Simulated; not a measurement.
# Mg2Na2Sb2, a composed functional: a self-consistent calculation at fixed positions

Program: an electronic-structure code (development build), plane waves with its own PAW datasets. The cell is strained, with displaced atoms. It was generated, and needn't be a real material.

## Input

Lengths are in Å, energies in eV and positions fractional. Keys for the starting density, mixing and convergence are left out.

```yaml
crystal:
  lattice:
    - [4.675772, 0.031447, -0.048479]
    - [0.031447, 4.703739, 0.017079]
    - [-0.079599, 0.028042, 7.697907]
  atoms:
    - { symbol: Mg, position: [0.969235, 0.942103, 0.991815] }
    - { symbol: Mg, position: [0.487627, 0.492405, 0.982666] }
    - { symbol: Na, position: [0.494152, 0.987128, 0.656466] }
    - { symbol: Na, position: [0.995127, 0.507758, 0.378677] }
    - { symbol: Sb, position: [0.45584, 0.056834, 0.279403] }
    - { symbol: Sb, position: [0.992978, 0.494627, 0.779074] }
kpoints:
  mp_grid: { grid: [4, 4, 3], shift: [0.5, 0.5, 0.0] }
magnetization:
  spin_polarized: false
scf:
  occupations: { method: fermi_dirac }
  lower_state_search: "off"
hamiltonian:
  pseudopotentials: { kind: paw }
  xc: { exchange: pbe, correlation: lda }
basis:
  ecutwfc: 420
```

## Result

- Free energy: -19956.2564 eV per cell, -3326.0427 eV per atom (its zero depends on the PAW datasets)
- Energy extrapolated to zero smearing: -19956.2528 eV per cell
- Valence electrons: 68
- k-points at the start of the run: 24
- Spin: not polarised

Electrons near each atom are the smooth valence density's integral over a sphere (radii in Å: Mg 1.40, Na 1.40, Sb 1.40). The spheres may overlap, only waves up to 11 Å⁻¹ are summed, and the values aren't ionic charges.

| Atom | Electrons |
|---|---|
| Mg 1 | 8.87 |
| Mg 2 | 8.88 |
| Na 3 | 8.24 |
| Na 4 | 8.23 |
| Sb 5 | 13.15 |
| Sb 6 | 13.31 |

Long-wave Fourier components of the smooth valence density, as the integral over the cell of the density times exp(-iG·r), in electrons:

| h k l | d, Å | Re | Im |
|---|---|---|---|
| 0 0 1 | 7.697 | 7.68 | 2.54 |
| 0 1 0 | 4.703 | -1.31 | -1.00 |
| 1 0 0 | 4.675 | 0.34 | -1.83 |
| 1 0 -1 | 4.033 | 5.73 | -8.20 |
| 0 1 1 | 4.027 | -6.94 | -7.92 |
| 0 1 -1 | 4.000 | 0.67 | 12.8 |
| 1 0 1 | 3.959 | -0.49 | 11.0 |
| 0 0 2 | 3.848 | -7.15 | 10.8 |
| 1 1 0 | 3.338 | -19.5 | 4.18 |
| 1 -1 0 | 3.293 | -16.5 | -7.05 |
| 1 1 -1 | 3.073 | 19.8 | 4.66 |
| 1 1 1 | 3.052 | 23.4 | 4.86 |
| 1 -1 -1 | 3.050 | 28.0 | 1.78 |
| 1 -1 1 | 3.006 | 16.6 | -1.42 |

This state isn't known to be the ground state.
